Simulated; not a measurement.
# Se2W, HSE06: a self-consistent calculation at fixed positions

Program: an electronic-structure code (development build), plane waves with its own PAW datasets. The cell is a crystal's, with a point defect. It was generated, and needn't be a real material.

## Input

Lengths are in Å, energies in eV and positions fractional. Keys for the starting density, mixing and convergence are left out.

```yaml
crystal:
  lattice:
    - [3.332399, -0.003819, 0.027168]
    - [-1.669507, 2.866864, -0.0012]
    - [-1.613955, 0.984973, 6.551227]
  atoms:
    - { symbol: Se, position: [0.730037, 0.209533, 0.283523] }
    - { symbol: W, position: [0.300792, 0.700179, 0.970288] }
    - { symbol: Se, position: [0.58867, 0.441586, 0.755431] }
kpoints:
  mp_grid: { grid: [4, 4, 2], shift: [0, 0, 0] }
magnetization:
  spin_polarized: false
scf:
  occupations: { method: fermi_dirac, width: 0.0125 }
hamiltonian:
  pseudopotentials: { kind: paw }
  xc: hse06
basis:
  ecutwfc: 420
```

## Result

The hybrid ran on the mesh above. Its free energy and density were then corrected to a 6×6×3 mesh, by adding the change that a PBE run showed between the two meshes.

- Free energy: -21327.0716 eV per cell, -7109.0239 eV per atom (its zero depends on the PAW datasets)
- Valence electrons: 46
- k-points at the start of the run: 20
- Spin: not polarised

Electrons near each atom are the smooth valence density's integral over a sphere (radii in Å: Se 1.40, W 1.40). The spheres may overlap, only waves up to 11 Å⁻¹ are summed, and the values aren't ionic charges.

| Atom | Electrons |
|---|---|
| Se 1 | 14.88 |
| W 2 | 12.51 |
| Se 3 | 15.58 |

Long-wave Fourier components of the smooth valence density, as its integral over the cell times exp(-iG·r), in electrons:

| h k l | d, Å | Re | Im |
|---|---|---|---|
| 0 0 1 | 6.560 | 9.23 | 2.52 |
| 0 0 2 | 3.280 | -14.5 | 8.40 |
| 1 0 0 | 2.855 | -12.4 | 9.44 |
| 1 -1 -1 | 2.849 | -12.0 | -12.0 |
| 0 1 0 | 2.832 | -9.24 | -7.37 |
| 1 -1 0 | 2.774 | -9.31 | -3.07 |
| 0 1 1 | 2.757 | -10.0 | -4.44 |
| 1 0 -1 | 2.748 | -7.67 | -0.15 |
| 1 0 1 | 2.504 | 3.48 | -14.4 |
| 1 -1 -2 | 2.477 | -0.14 | 14.6 |
| 0 1 -1 | 2.466 | 4.12 | 18.4 |
| 1 -1 1 | 2.337 | 5.73 | 15.8 |
| 0 1 2 | 2.326 | 6.86 | 15.3 |
| 1 0 -2 | 2.303 | 9.26 | -15.5 |

This state isn't known to be the ground state.
